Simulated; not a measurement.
# Tb4Sn2Zn10, PBE: a self-consistent calculation at fixed positions

Program: an electronic-structure code (development build), plane waves with its own PAW datasets. The cell is a known structure type with other elements put in, at an estimated volume. It was generated, and needn't be a real material.

## Input

Lengths are in Å, energies in eV and positions fractional. Keys for the starting density, mixing and convergence are left out.

```yaml
crystal:
  lattice:
    - [4.380608, 0.0, 0.0]
    - [2.190304, -8.106219, 0.0]
    - [0.0, 0.0, -8.882094]
  atoms:
    - { symbol: Tb, position: [0.79501, 0.40998, 0.75] }
    - { symbol: Tb, position: [0.20499, 0.59002, 0.25] }
    - { symbol: Tb, position: [0.0, 0.0, 0.0] }
    - { symbol: Tb, position: [0.0, 0.0, 0.5] }
    - { symbol: Sn, position: [0.44456, 0.11088, 0.75] }
    - { symbol: Sn, position: [0.55544, 0.88912, 0.25] }
    - { symbol: Zn, position: [0.18568, 0.62864, 0.89143] }
    - { symbol: Zn, position: [0.81432, 0.37136, 0.39143] }
    - { symbol: Zn, position: [0.81432, 0.37136, 0.10857] }
    - { symbol: Zn, position: [0.18568, 0.62864, 0.60857] }
    - { symbol: Zn, position: [0.34375, 0.3125, 0.98334] }
    - { symbol: Zn, position: [0.65625, 0.6875, 0.48334] }
    - { symbol: Zn, position: [0.65625, 0.6875, 0.01666] }
    - { symbol: Zn, position: [0.34375, 0.3125, 0.51666] }
    - { symbol: Zn, position: [0.6043, 0.7914, 0.75] }
    - { symbol: Zn, position: [0.3957, 0.2086, 0.25] }
kpoints:
  mp_grid: { grid: [4, 3, 2], shift: [0.5, 0.0, 0.5] }
magnetization:
  spin_polarized: false
scf:
  occupations: { method: fermi_dirac }
  lower_state_search: "off"
hamiltonian:
  pseudopotentials: { kind: paw }
  xc: pbe
basis:
  ecutwfc: 420
```

## Result

- Free energy: -85000.2556 eV per cell, -5312.5160 eV per atom (its zero depends on the PAW datasets)
- Energy extrapolated to zero smearing: -84998.5398 eV per cell
- Valence electrons: 224
- k-points at the start of the run: 6
- Spin: not polarised

Electrons near each atom are the smooth valence density's integral over a sphere (radii in Å: Tb 1.40, Sn 1.40, Zn 1.40). The spheres may overlap, only waves up to 11 Å⁻¹ are summed, and the values aren't ionic charges.

| Atom | Electrons |
|---|---|
| Tb 1 | 16.93 |
| Tb 2 | 16.93 |
| Tb 3 | 16.81 |
| Tb 4 | 16.81 |
| Sn 5 | 12.48 |
| Sn 6 | 12.48 |
| Zn 7 | 11.44 |
| Zn 8 | 11.44 |
| Zn 9 | 11.44 |
| Zn 10 | 11.44 |
| Zn 11 | 11.48 |
| Zn 12 | 11.48 |
| Zn 13 | 11.48 |
| Zn 14 | 11.48 |
| Zn 15 | 11.34 |
| Zn 16 | 11.34 |

Long-wave Fourier components of the smooth valence density, as its integral over the cell times exp(-iG·r), in electrons:

| h k l | d, Å | Re | Im |
|---|---|---|---|
| 0 1 0 | 8.106 | -17.7 | 0.00 |
| 0 1 1 | 5.987 | -3.49 | 0.00 |
| 0 1 -1 | 5.987 | 3.49 | 0.00 |
| 0 0 2 | 4.441 | 6.00 | 0.00 |
| 1 0 0 | 4.229 | -4.82 | 0.00 |
| 1 1 0 | 4.229 | -4.82 | 0.00 |
| 0 2 0 | 4.053 | -2.44 | 0.00 |
| 0 1 2 | 3.895 | 10.9 | 0.00 |
| 0 1 -2 | 3.895 | 10.9 | 0.00 |
| 1 0 1 | 3.818 | -5.73 | 0.00 |
| 1 0 -1 | 3.818 | 5.73 | 0.00 |
| 1 1 1 | 3.818 | 5.73 | 0.00 |
| 1 1 -1 | 3.818 | -5.73 | 0.00 |
| 0 2 1 | 3.687 | 6.28 | 0.00 |

This state isn't known to be the ground state.
